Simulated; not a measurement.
# Sn2Yb2, r2SCAN: a self-consistent calculation at fixed positions

Program: an electronic-structure code (development build), plane waves with its own PAW datasets. The cell matches entry 1541076 of the Crystallography Open Database, at 0.961 times its volume per atom.

## Input

Lengths are in Å, energies in eV and positions fractional. Keys for the starting density, mixing and convergence are left out.

```yaml
crystal:
  lattice:
    - [4.89431817, 0.0, 0.0]
    - [0.0, 4.89431817, 0.0]
    - [0.0, 0.0, 4.34173386]
  atoms:
    - { symbol: Sn, position: [0.0, 0.0, 0.0] }
    - { symbol: Sn, position: [0.5, 0.5, 0.0] }
    - { symbol: Yb, position: [0.0, 0.5, 0.5] }
    - { symbol: Yb, position: [0.5, 0.0, 0.5] }
kpoints:
  mp_grid: { grid: [4, 4, 4], shift: [0.0, 0.0, 0.5] }
magnetization:
  spin_polarized: false
scf:
  occupations: { method: fermi_dirac }
  lower_state_search: standard
hamiltonian:
  pseudopotentials: { kind: paw }
  xc: r2scan
basis:
  ecutwfc: 500
```

## Result

- Free energy: -39691.9931 eV per cell, -9922.9983 eV per atom (its zero depends on the PAW datasets)
- Energy extrapolated to zero smearing: -39691.9335 eV per cell
- Valence electrons: 76
- k-points at the start of the run: 12
- Spin: not polarised

Electrons near each atom are the smooth valence density's integral over a sphere (radii in Å: Sn 1.40, Yb 1.40). The spheres may overlap, only waves up to 11 Å⁻¹ are summed, and the values aren't ionic charges.

| Atom | Electrons |
|---|---|
| Sn 1 | 12.33 |
| Sn 2 | 12.33 |
| Yb 3 | 22.07 |
| Yb 4 | 22.07 |

Long-wave Fourier components of the smooth valence density, as its integral over the cell times exp(-iG·r), in electrons:

| h k l | d, Å | Re | Im |
|---|---|---|---|
| 0 0 1 | 4.342 | -17.9 | 0.00 |
| 1 1 0 | 3.461 | -17.0 | 0.00 |
| 1 -1 0 | 3.461 | -17.0 | 0.00 |
| 1 1 1 | 2.706 | 45.6 | 0.00 |
| 1 1 -1 | 2.706 | 45.6 | 0.00 |
| 1 -1 1 | 2.706 | 45.6 | 0.00 |
| 1 -1 -1 | 2.706 | 45.6 | 0.00 |
| 0 2 0 | 2.447 | 42.1 | 0.00 |
| 2 0 0 | 2.447 | 42.1 | 0.00 |
| 0 0 2 | 2.171 | 37.2 | 0.00 |
| 0 2 1 | 2.132 | -14.4 | 0.00 |
| 0 2 -1 | 2.132 | -14.4 | 0.00 |
| 2 0 1 | 2.132 | -14.4 | 0.00 |
| 2 0 -1 | 2.132 | -14.4 | 0.00 |

This state isn't known to be the ground state.
